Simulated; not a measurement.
# MnAuSb, PBE: a self-consistent calculation at fixed positions

Program: an electronic-structure code (development build), plane waves with its own PAW datasets. The cell matches entry 1510238 of the Crystallography Open Database, at 0.977 times its volume per atom.

## Input

Lengths are in Å, energies in eV and positions fractional. Keys for the starting density, mixing and convergence are left out.

```yaml
crystal:
  lattice:
    - [0.0, 3.162299, 3.162299]
    - [3.162299, 0.0, 3.162299]
    - [3.162299, 3.162299, 0.0]
  atoms:
    - { symbol: Mn, position: [0.5, 0.5, 0.5] }
    - { symbol: Au, position: [0.25, 0.25, 0.25] }
    - { symbol: Sb, position: [0.0, 0.0, 0.0] }
kpoints:
  mp_grid: { grid: [5, 5, 5], shift: [0.0, 0.0, 0.0] }
magnetization:
  spin_polarized: false
scf:
  occupations: { method: methfessel_paxton, width: 0.0293 }
  lower_state_search: "off"
hamiltonian:
  pseudopotentials: { kind: paw }
  xc: pbe
basis:
  ecutwfc: 420
```

## Result

- Free energy: -23530.1483 eV per cell, -7843.3828 eV per atom (its zero depends on the PAW datasets)
- Energy extrapolated to zero smearing: -23530.1478 eV per cell
- Valence electrons: 49
- k-points at the start of the run: 10
- Spin: not polarised

Electrons near each atom are the smooth valence density's integral over a sphere (radii in Å: Mn 1.40, Au 1.40, Sb 1.40). The spheres may overlap, only waves up to 11 Å⁻¹ are summed, and the values aren't ionic charges.

| Atom | Electrons |
|---|---|
| Mn 1 | 14.18 |
| Au 2 | 18.05 |
| Sb 3 | 13.12 |

Long-wave Fourier components of the smooth valence density, as its integral over the cell times exp(-iG·r), in electrons:

| h k l | d, Å | Re | Im |
|---|---|---|---|
| 0 0 1 | 3.651 | -1.35 | -13.5 |
| 0 1 0 | 3.651 | -1.35 | -13.5 |
| 1 0 0 | 3.651 | -1.35 | -13.5 |
| 1 1 1 | 3.651 | -1.35 | 13.5 |
| 0 1 1 | 3.162 | 7.71 | 0.00 |
| 1 0 1 | 3.162 | 7.71 | 0.00 |
| 1 1 0 | 3.162 | 7.71 | 0.00 |
| 1 2 1 | 2.236 | 23.4 | 0.00 |
| 2 1 1 | 2.236 | 23.4 | 0.00 |
| 0 1 -1 | 2.236 | 23.4 | 0.00 |
| 1 0 -1 | 2.236 | 23.4 | 0.00 |
| 1 1 2 | 2.236 | 23.4 | 0.00 |
| 1 -1 0 | 2.236 | 23.4 | 0.00 |
| 0 1 2 | 1.907 | -1.67 | 6.37 |

This state isn't known to be the ground state.
